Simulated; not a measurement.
# Ge4Mn4Eu4, r2SCAN: a self-consistent calculation at fixed positions

Program: an electronic-structure code (development build), plane waves with its own PAW datasets. The cell is a known structure type with other elements put in, at an estimated volume. It was generated, and needn't be a real material.

## Input

Lengths are in Å, energies in eV and positions fractional. Keys for the starting density, mixing and convergence are left out.

```yaml
crystal:
  lattice:
    - [7.26467153, 0.0, 0.0]
    - [0.0, 4.22645546, 0.0]
    - [0.0, 0.0, 8.35380496]
  atoms:
    - { symbol: Ge, position: [0.277, 0.25, 0.375] }
    - { symbol: Ge, position: [0.223, 0.75, 0.875] }
    - { symbol: Ge, position: [0.777, 0.25, 0.125] }
    - { symbol: Ge, position: [0.723, 0.75, 0.625] }
    - { symbol: Mn, position: [0.116, 0.25, 0.0803] }
    - { symbol: Mn, position: [0.384, 0.75, 0.5803] }
    - { symbol: Mn, position: [0.616, 0.25, 0.4197] }
    - { symbol: Mn, position: [0.884, 0.75, 0.9197] }
    - { symbol: Eu, position: [0.022, 0.25, 0.676] }
    - { symbol: Eu, position: [0.478, 0.75, 0.176] }
    - { symbol: Eu, position: [0.522, 0.25, 0.824] }
    - { symbol: Eu, position: [0.978, 0.75, 0.324] }
kpoints:
  mp_grid: { grid: [3, 4, 2], shift: [0.0, 0.0, 0.5] }
magnetization:
  spin_polarized: false
scf:
  occupations: { method: fermi_dirac }
hamiltonian:
  pseudopotentials: { kind: paw }
  xc: r2scan
basis:
  ecutwfc: 500
```

## Result

- Free energy: -67916.9797 eV per cell, -5659.7483 eV per atom (its zero depends on the PAW datasets)
- Energy extrapolated to zero smearing: -67916.5569 eV per cell
- Valence electrons: 184
- k-points at the start of the run: 6
- Spin: not polarised

Electrons near each atom are the smooth valence density's integral over a sphere (radii in Å: Ge 1.40, Mn 1.40, Eu 1.40). The spheres may overlap, only waves up to 11 Å⁻¹ are summed, and the values aren't ionic charges.

| Atom | Electrons |
|---|---|
| Ge 1 | 13.10 |
| Ge 2 | 13.10 |
| Ge 3 | 13.10 |
| Ge 4 | 13.10 |
| Mn 5 | 14.22 |
| Mn 6 | 14.22 |
| Mn 7 | 14.22 |
| Mn 8 | 14.22 |
| Eu 9 | 14.73 |
| Eu 10 | 14.73 |
| Eu 11 | 14.73 |
| Eu 12 | 14.73 |

Long-wave Fourier components of the smooth valence density, as its integral over the cell times exp(-iG·r), in electrons:

| h k l | d, Å | Re | Im |
|---|---|---|---|
| 1 0 1 | 5.482 | 16.1 | 0.00 |
| 1 0 -1 | 5.482 | 16.1 | 0.00 |
| 0 0 2 | 4.177 | -3.18 | 0.00 |
| 0 1 1 | 3.771 | -12.9 | 0.00 |
| 0 1 -1 | 3.771 | 12.9 | 0.00 |
| 2 0 0 | 3.632 | 7.61 | 0.00 |
| 1 0 2 | 3.621 | 11.3 | 0.00 |
| 1 0 -2 | 3.621 | -11.3 | 0.00 |
| 1 1 1 | 3.347 | 5.50 | 0.00 |
| 1 1 -1 | 3.347 | 5.50 | 0.00 |
| 1 -1 1 | 3.347 | -5.50 | 0.00 |
| 1 -1 -1 | 3.347 | -5.50 | 0.00 |
| 2 0 1 | 3.331 | -1.37 | 0.00 |
| 2 0 -1 | 3.331 | 1.37 | 0.00 |

This state isn't known to be the ground state.
